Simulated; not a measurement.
# Sn2Ir2, a composed functional: a self-consistent calculation at fixed positions

Program: an electronic-structure code (development build), plane waves with its own PAW datasets. The cell is a known structure type with other elements put in, at an estimated volume. It was generated, and needn't be a real material.

## Input

Lengths are in Å, energies in eV and positions fractional. Keys for the starting density, mixing and convergence are left out.

```yaml
crystal:
  lattice:
    - [3.86188, 0.0, 0.0]
    - [-1.93094, 3.344486, 0.0]
    - [0.0, 0.0, 5.383226]
  atoms:
    - { symbol: Sn, position: [0.3333, 0.6667, 0.25] }
    - { symbol: Sn, position: [0.6666, 0.3333, 0.75] }
    - { symbol: Ir, position: [0.0, 0.0, 0.0] }
    - { symbol: Ir, position: [0.0, 0.0, 0.5] }
kpoints:
  mp_grid: { grid: [5, 5, 4], shift: [0.0, 0.0, 0.5] }
magnetization:
  spin_polarized: false
scf:
  occupations: { method: fermi_dirac, width: 0.0806 }
  lower_state_search: "off"
hamiltonian:
  pseudopotentials: { kind: paw }
  xc:
    exchange: { pbe: { weight: 1.0, kappa: 1.27, mu: 0.2708 } }
    correlation: pbe
basis:
  ecutwfc: 420
```

## Result

- Free energy: -36205.2870 eV per cell, -9051.3217 eV per atom (its zero depends on the PAW datasets)
- Energy extrapolated to zero smearing: -36205.2721 eV per cell
- Valence electrons: 62
- k-points at the start of the run: 18
- Spin: not polarised

Electrons near each atom are the smooth valence density's integral over a sphere (radii in Å: Sn 1.40, Ir 1.40). The spheres may overlap, only waves up to 11 Å⁻¹ are summed, and the values aren't ionic charges.

| Atom | Electrons |
|---|---|
| Sn 1 | 12.69 |
| Sn 2 | 12.69 |
| Ir 3 | 16.43 |
| Ir 4 | 16.43 |

Long-wave Fourier components of the smooth valence density, as its integral over the cell times exp(-iG·r), in electrons:

| h k l | d, Å | Re | Im |
|---|---|---|---|
| 1 0 0 | 3.345 | 13.2 | 0.00 |
| 1 -1 0 | 3.345 | 13.2 | 0.00 |
| 0 1 0 | 3.345 | 13.2 | 0.00 |
| 1 0 1 | 2.841 | -13.4 | 0.00 |
| 1 0 -1 | 2.841 | 13.4 | 0.00 |
| 1 -1 1 | 2.841 | 13.4 | 0.00 |
| 1 -1 -1 | 2.841 | -13.4 | 0.00 |
| 0 1 1 | 2.841 | 13.4 | 0.00 |
| 0 1 -1 | 2.841 | -13.4 | 0.00 |
| 0 0 2 | 2.692 | 3.06 | 0.00 |
| 1 0 2 | 2.097 | 18.0 | 0.00 |
| 1 0 -2 | 2.097 | 18.0 | 0.00 |
| 1 -1 2 | 2.097 | 18.0 | 0.00 |
| 1 -1 -2 | 2.097 | 18.0 | 0.00 |

This state isn't known to be the ground state.
